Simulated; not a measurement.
# Rh4Sm2, PBE: a self-consistent calculation at fixed positions

Program: an electronic-structure code (development build), plane waves with its own PAW datasets. The cell is a known structure type with other elements put in, then strained and with its atoms displaced. It was generated, and needn't be a real material.

## Input

Lengths are in Å, energies in eV and positions fractional. Keys for the starting density, mixing and convergence are left out.

```yaml
crystal:
  lattice:
    - [0.006153, 3.673909, 3.676371]
    - [3.681505, -0.003786, 3.68631]
    - [3.677638, 3.679982, 8.0e-05]
  atoms:
    - { symbol: Rh, position: [0.609404, 0.608188, 0.636682] }
    - { symbol: Rh, position: [0.129273, 0.617606, 0.629334] }
    - { symbol: Rh, position: [0.632781, 0.613445, 0.144444] }
    - { symbol: Rh, position: [0.610354, 0.13158, 0.626536] }
    - { symbol: Sm, position: [0.00912, 0.979662, 0.021737] }
    - { symbol: Sm, position: [0.249289, 0.245513, 0.241549] }
kpoints:
  mp_grid: { grid: [4, 4, 4], shift: [0.0, 0.0, 0.0] }
magnetization:
  spin_polarized: true
scf:
  occupations: { method: fermi_dirac }
hamiltonian:
  pseudopotentials: { kind: paw }
  xc: pbe
basis:
  ecutwfc: 420
```

## Result

- Free energy: -42103.0553 eV per cell, -7017.1759 eV per atom (its zero depends on the PAW datasets)
- Energy extrapolated to zero smearing: -42102.7572 eV per cell
- Valence electrons: 100
- k-points at the start of the run: 36
- Spin: collinear
- Total spin moment of the cell: about 10.4 μB

Electrons near each atom are the smooth valence density's integral over a sphere (radii in Å: Rh 1.40, Sm 1.40). The spheres may overlap, only waves up to 11 Å⁻¹ are summed, and the values aren't ionic charges. The spin moments are the program's own, from other spheres that don't overlap.

| Atom | Electrons | Spin moment, μB |
|---|---|---|
| Rh 1 | 16.59 | -0.23 |
| Rh 2 | 16.59 | -0.23 |
| Rh 3 | 16.59 | -0.22 |
| Rh 4 | 16.58 | -0.23 |
| Sm 5 | 13.97 | 5.43 |
| Sm 6 | 13.99 | 5.42 |

Long-wave Fourier components of the smooth valence density, as its integral over the cell times exp(-iG·r), in electrons:

| h k l | d, Å | Re | Im |
|---|---|---|---|
| 0 1 0 | 4.255 | -9.68 | 6.35 |
| 1 1 1 | 4.249 | -10.3 | -6.46 |
| 0 0 1 | 4.249 | -7.12 | 5.86 |
| 1 0 0 | 4.239 | -8.93 | 5.13 |
| 1 1 0 | 3.681 | 1.91 | 0.64 |
| 1 0 1 | 3.679 | 3.93 | -2.76 |
| 0 1 1 | 3.676 | 1.92 | -0.96 |
| 0 1 -1 | 2.606 | 14.6 | 2.60 |
| 1 2 1 | 2.605 | 15.0 | -0.77 |
| 1 1 2 | 2.601 | 14.8 | 1.02 |
| 1 -1 0 | 2.600 | 14.7 | -3.32 |
| 2 1 1 | 2.599 | 14.8 | -2.19 |
| 1 0 -1 | 2.598 | 14.6 | 2.08 |
| 1 2 0 | 2.223 | 14.4 | 19.9 |

This state isn't known to be the ground state. An open f shell has many self-consistent states, and a run often ends in a higher one.
